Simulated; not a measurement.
# Pt4Tl4Co4Rh4As4, PBE: a self-consistent calculation at fixed positions

Program: an electronic-structure code (development build), plane waves with its own PAW datasets. The cell is a stack of two films. It was generated, and needn't be a real material.

## Input

Lengths are in Å, energies in eV and positions fractional. Keys for the starting density, mixing and convergence are left out.

```yaml
crystal:
  lattice:
    - [6.288271, 0.141281, -0.131542]
    - [-0.158611, -6.867363, -0.072055]
    - [-0.175575, 0.085667, 8.207055]
  atoms:
    - { symbol: Pt, position: [0.986841, 0.293255, 0.130479] }
    - { symbol: Pt, position: [0.98101, 0.897878, 0.38862] }
    - { symbol: Pt, position: [0.478223, 0.796523, 0.383737] }
    - { symbol: Pt, position: [0.506812, 0.407952, 0.131012] }
    - { symbol: Tl, position: [0.180941, 0.69381, 0.121654] }
    - { symbol: Tl, position: [0.797446, 0.497901, 0.383165] }
    - { symbol: Tl, position: [0.292767, 0.187652, 0.375735] }
    - { symbol: Tl, position: [0.672888, 0.005443, 0.126986] }
    - { symbol: Co, position: [0.805262, 0.999459, 0.88573] }
    - { symbol: Co, position: [0.600087, 0.491956, 0.658762] }
    - { symbol: Co, position: [0.307768, 0.369677, 0.874549] }
    - { symbol: Co, position: [0.099178, 0.852179, 0.664522] }
    - { symbol: Rh, position: [0.939171, 0.599757, 0.885634] }
    - { symbol: Rh, position: [0.48267, 0.098436, 0.673531] }
    - { symbol: Rh, position: [0.424843, 0.745101, 0.886096] }
    - { symbol: Rh, position: [0.99084, 0.237413, 0.65938] }
    - { symbol: As, position: [0.193813, 0.052851, 0.866094] }
    - { symbol: As, position: [0.189343, 0.547866, 0.660197] }
    - { symbol: As, position: [0.705166, 0.321492, 0.883101] }
    - { symbol: As, position: [0.694392, 0.787916, 0.664236] }
kpoints:
  mp_grid: { grid: [3, 3, 3], shift: [0.5, 0.0, 0.5] }
magnetization:
  spin_polarized: false
scf:
  occupations: { method: fermi_dirac }
  lower_state_search: "off"
hamiltonian:
  pseudopotentials: { kind: paw }
  xc: pbe
basis:
  ecutwfc: 420
```

## Result

- Free energy: -161406.2433 eV per cell, -8070.3122 eV per atom (its zero depends on the PAW datasets)
- Energy extrapolated to zero smearing: -161405.9600 eV per cell
- Valence electrons: 320
- k-points at the start of the run: 14
- Spin: not polarised

Electrons near each atom are the smooth valence density's integral over a sphere (radii in Å: Pt 1.40, Tl 1.40, Co 1.39, Rh 1.40, As 1.40). The spheres may overlap, only waves up to 11 Å⁻¹ are summed, and the values aren't ionic charges.

| Atom | Electrons |
|---|---|
| Pt 1 | 16.88 |
| Pt 2 | 16.88 |
| Pt 3 | 16.78 |
| Pt 4 | 16.98 |
| Tl 5 | 11.52 |
| Tl 6 | 11.36 |
| Tl 7 | 11.33 |
| Tl 8 | 11.55 |
| Co 9 | 17.17 |
| Co 10 | 17.03 |
| Co 11 | 17.07 |
| Co 12 | 17.15 |
| Rh 13 | 16.39 |
| Rh 14 | 16.22 |
| Rh 15 | 16.29 |
| Rh 16 | 16.22 |
| As 17 | 14.53 |
| As 18 | 14.47 |
| As 19 | 14.59 |
| As 20 | 14.54 |

Long-wave Fourier components of the smooth valence density, as its integral over the cell times exp(-iG·r), in electrons:

| h k l | d, Å | Re | Im |
|---|---|---|---|
| 0 0 1 | 8.200 | 16.8 | 62.7 |
| 0 1 0 | 6.861 | -3.19 | 1.48 |
| 1 0 0 | 6.279 | 1.57 | -0.04 |
| 0 1 -1 | 5.321 | -10.9 | -23.7 |
| 0 1 1 | 5.205 | -15.0 | -24.8 |
| 1 0 -1 | 5.092 | -4.63 | 0.40 |
| 1 0 1 | 4.885 | 2.35 | 3.42 |
| 1 -1 0 | 4.742 | 11.8 | 3.01 |
| 1 1 0 | 4.529 | 15.3 | -1.50 |
| 1 -1 -1 | 4.136 | -19.0 | 13.0 |
| 0 0 2 | 4.100 | -28.1 | 8.42 |
| 1 -1 1 | 4.075 | -8.86 | 23.1 |
| 1 1 -1 | 4.044 | 17.7 | 20.3 |
| 1 1 1 | 3.890 | 3.35 | 19.1 |

This state isn't known to be the ground state.
